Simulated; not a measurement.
# TiCo3, a composed functional: a self-consistent calculation at fixed positions

Program: an electronic-structure code (development build), plane waves with its own PAW datasets. The cell is a known structure type with other elements put in, at an estimated volume. It was generated, and needn't be a real material.

## Input

Lengths are in Å, energies in eV and positions fractional. Keys for the starting density, mixing and convergence are left out.

```yaml
crystal:
  lattice:
    - [4.40197828, 0.0, 0.0]
    - [0.0, 4.40197828, 0.0]
    - [0.0, 0.0, 4.40197828]
  atoms:
    - { symbol: Ti, position: [0.0, 0.0, 0.0], spin: 1.0 }
    - { symbol: Co, position: [0.5, 0.0, 0.5], spin: -3.0 }
    - { symbol: Co, position: [0.0, 0.5, 0.5], spin: 3.0 }
    - { symbol: Co, position: [0.5, 0.5, 0.0], spin: -3.0 }
kpoints:
  mp_grid: { grid: [4, 4, 4], shift: [0, 0, 0] }
magnetization:
  spin_polarized: true
scf:
  occupations: { method: fermi_dirac }
hamiltonian:
  pseudopotentials: { kind: paw }
  xc: { exchange: pbe, correlation: pbe, exx: { coeff: 0.399 } }
basis:
  ecutwfc: 420
```

## Result

- Free energy: -17869.2171 eV per cell, -4467.3043 eV per atom (its zero depends on the PAW datasets)
- Energy extrapolated to zero smearing: -17869.2162 eV per cell
- Valence electrons: 63
- k-points at the start of the run: 18
- Spin: collinear
- Total spin moment of the cell: about -1.2 μB

Electrons near each atom are the smooth valence density's integral over a sphere (radii in Å: Ti 1.40, Co 1.39). The spheres may overlap, only waves up to 11 Å⁻¹ are summed, and the values aren't ionic charges. The spin moments are the program's own, from other spheres that don't overlap.

| Atom | Electrons | Spin moment, μB |
|---|---|---|
| Ti 1 | 10.60 | 1.76 |
| Co 2 | 15.83 | -2.83 |
| Co 3 | 16.11 | 2.22 |
| Co 4 | 15.83 | -2.83 |

Long-wave Fourier components of the smooth valence density, as its integral over the cell times exp(-iG·r), in electrons:

| h k l | d, Å | Re | Im |
|---|---|---|---|
| 0 0 1 | 4.402 | -5.41 | 0.00 |
| 0 1 0 | 4.402 | -5.41 | 0.00 |
| 1 0 0 | 4.402 | -4.97 | 0.00 |
| 0 1 1 | 3.113 | -5.05 | 0.00 |
| 0 1 -1 | 3.113 | -5.05 | 0.00 |
| 1 0 1 | 3.113 | -5.41 | 0.00 |
| 1 0 -1 | 3.113 | -5.41 | 0.00 |
| 1 1 0 | 3.113 | -5.41 | 0.00 |
| 1 -1 0 | 3.113 | -5.41 | 0.00 |
| 1 1 1 | 2.542 | 40.2 | 0.00 |
| 1 1 -1 | 2.542 | 40.2 | 0.00 |
| 1 -1 1 | 2.542 | 40.2 | 0.00 |
| 1 -1 -1 | 2.542 | 40.2 | 0.00 |
| 0 0 2 | 2.201 | 36.3 | 0.00 |

This state isn't known to be the ground state.
